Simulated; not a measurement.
# MnTeF2K, CAM-B3LYP: a self-consistent calculation at fixed positions

Program: an electronic-structure code (development build), plane waves with its own PAW datasets. The cell is a crystal's, with a point defect. It was generated, and needn't be a real material.

## Input

Lengths are in Å, energies in eV and positions fractional. Keys for the starting density, mixing and convergence are left out.

```yaml
crystal:
  lattice:
    - [4.641569, -0.033756, -0.004178]
    - [-0.033756, 4.457137, 0.047848]
    - [-0.004178, 0.047848, 4.59745]
  atoms:
    - { symbol: Mn, position: [0.481746, 0.493274, 0.518514], spin: 4.5 }
    - { symbol: Te, position: [0.008854, 0.483094, 0.493897] }
    - { symbol: F, position: [0.507517, 0.014405, 0.484054] }
    - { symbol: F, position: [0.498274, 0.48997, 0.995568] }
    - { symbol: K, position: [0.001757, 0.000908, 0.998702] }
kpoints:
  mp_grid: { grid: [2, 2, 2], shift: [0, 0, 0] }
magnetization:
  spin_polarized: true
scf:
  occupations: { method: methfessel_paxton, width: 0.0549 }
hamiltonian:
  pseudopotentials: { kind: paw }
  xc: cam_b3lyp
basis:
  ecutwfc: 420
```

## Result

The hybrid ran on the mesh above. Its free energy and density were then corrected to a 4×4×4 mesh, by adding the change that a BLYP run showed between the two meshes.

- Free energy: -14074.1328 eV per cell, -2814.8266 eV per atom (its zero depends on the PAW datasets)
- Valence electrons: 54
- k-points at the start of the run: 8
- Spin: collinear
- Total spin moment of the cell: about 4.0 μB

Electrons near each atom are the smooth valence density's integral over a sphere (radii in Å: Mn 1.40, Te 1.40, F 0.96, K 1.40). The spheres may overlap, only waves up to 11 Å⁻¹ are summed, and the values aren't ionic charges. The spin moments are the program's own, from other spheres that don't overlap.

| Atom | Electrons | Spin moment, μB |
|---|---|---|
| Mn 1 | 14.39 | 3.91 |
| Te 2 | 14.57 | -0.13 |
| F 3 | 6.69 | 0.01 |
| F 4 | 6.69 | 0.02 |
| K 5 | 7.86 | -0.01 |

Long-wave Fourier components of the smooth valence density, as its integral over the cell times exp(-iG·r), in electrons:

| h k l | d, Å | Re | Im |
|---|---|---|---|
| 1 0 0 | 4.641 | -5.87 | -1.99 |
| 0 0 1 | 4.597 | -18.0 | 0.55 |
| 0 1 0 | 4.456 | -18.0 | -2.85 |
| 1 0 -1 | 3.268 | 5.69 | 2.59 |
| 1 0 1 | 3.263 | 5.99 | 0.27 |
| 1 -1 0 | 3.238 | 6.05 | 1.85 |
| 0 1 1 | 3.234 | 14.4 | 0.06 |
| 1 1 0 | 3.191 | 5.83 | 2.31 |
| 0 1 -1 | 3.166 | 14.5 | 3.18 |
| 1 -1 -1 | 2.668 | 13.6 | -4.26 |
| 1 1 1 | 2.639 | 13.4 | 0.61 |
| 1 -1 1 | 2.627 | 13.4 | -0.02 |
| 1 1 -1 | 2.604 | 13.6 | -3.54 |
| 2 0 0 | 2.321 | 28.4 | 0.71 |

This state isn't known to be the ground state.
